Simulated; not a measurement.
# Ni2Pt2, PBE with spin-orbit coupling: a self-consistent calculation at fixed positions

Program: an electronic-structure code (development build), plane waves with its own PAW datasets. The cell is a known structure type with other elements put in, at an estimated volume. It was generated, and needn't be a real material.

## Input

Lengths are in Å, energies in eV and positions fractional. Keys for the starting density, mixing and convergence are left out.

```yaml
crystal:
  lattice:
    - [2.8363504, 2.8363504, 0.0]
    - [0.0, 2.8363504, 2.8363504]
    - [2.8363504, 0.0, 2.8363504]
  atoms:
    - { symbol: Ni, position: [0.25, 0.25, 0.25], spin: 2, spin_axis: [0.70711, 0.0, 0.70711] }
    - { symbol: Ni, position: [0.75, 0.75, 0.75], spin: 2, spin_axis: [0.70711, 0.0, 0.70711] }
    - { symbol: Pt, position: [0.0, 0.0, 0.0] }
    - { symbol: Pt, position: [0.5, 0.5, 0.5] }
kpoints:
  mp_grid: { grid: [6, 6, 6], shift: [0.0, 0.0, 0.0] }
magnetization:
  noncollinear: true
  spin_orbit: true
scf:
  occupations: { method: fermi_dirac }
hamiltonian:
  pseudopotentials: { kind: paw_fr }
  xc: pbe
basis:
  ecutwfc: 420
```

## Result

- Free energy: -36794.4420 eV per cell, -9198.6105 eV per atom (its zero depends on the PAW datasets)
- Energy extrapolated to zero smearing: -36794.3512 eV per cell
- Valence electrons: 72
- k-points at the start of the run: 46
- Spin: spinor wavefunctions, with every site's spin moment under 0.01 μB

Electrons near each atom are the smooth valence density's integral over a sphere (radii in Å: Ni 1.38, Pt 1.40). The spheres may overlap, only waves up to 11 Å⁻¹ are summed, and the values aren't ionic charges.

| Atom | Electrons |
|---|---|
| Ni 1 | 18.39 |
| Ni 2 | 18.39 |
| Pt 3 | 17.48 |
| Pt 4 | 17.48 |

Long-wave Fourier components of the smooth valence density, as the integral over the cell of the density times exp(-iG·r), in electrons:

| h k l | d, Å | Re | Im |
|---|---|---|---|
| 0 1 1 | 2.836 | -5.99 | 0.00 |
| 1 0 1 | 2.836 | -5.99 | 0.00 |
| 1 1 0 | 2.836 | -5.99 | 0.00 |
| 0 1 -1 | 2.006 | 33.7 | 0.00 |
| 1 0 -1 | 2.006 | 33.7 | 0.00 |
| 1 1 2 | 2.006 | 33.7 | 0.00 |
| 1 2 1 | 2.006 | 33.7 | 0.00 |
| 1 -1 0 | 2.006 | 33.7 | 0.00 |
| 2 1 1 | 2.006 | 33.7 | 0.00 |
| 0 0 2 | 1.638 | -8.92 | 0.00 |
| 0 2 0 | 1.638 | -8.92 | 0.00 |
| 2 0 0 | 1.638 | -8.92 | 0.00 |
| 2 2 2 | 1.638 | -8.92 | 0.00 |
| 0 2 2 | 1.418 | 20.2 | 0.00 |

This state isn't known to be the ground state.
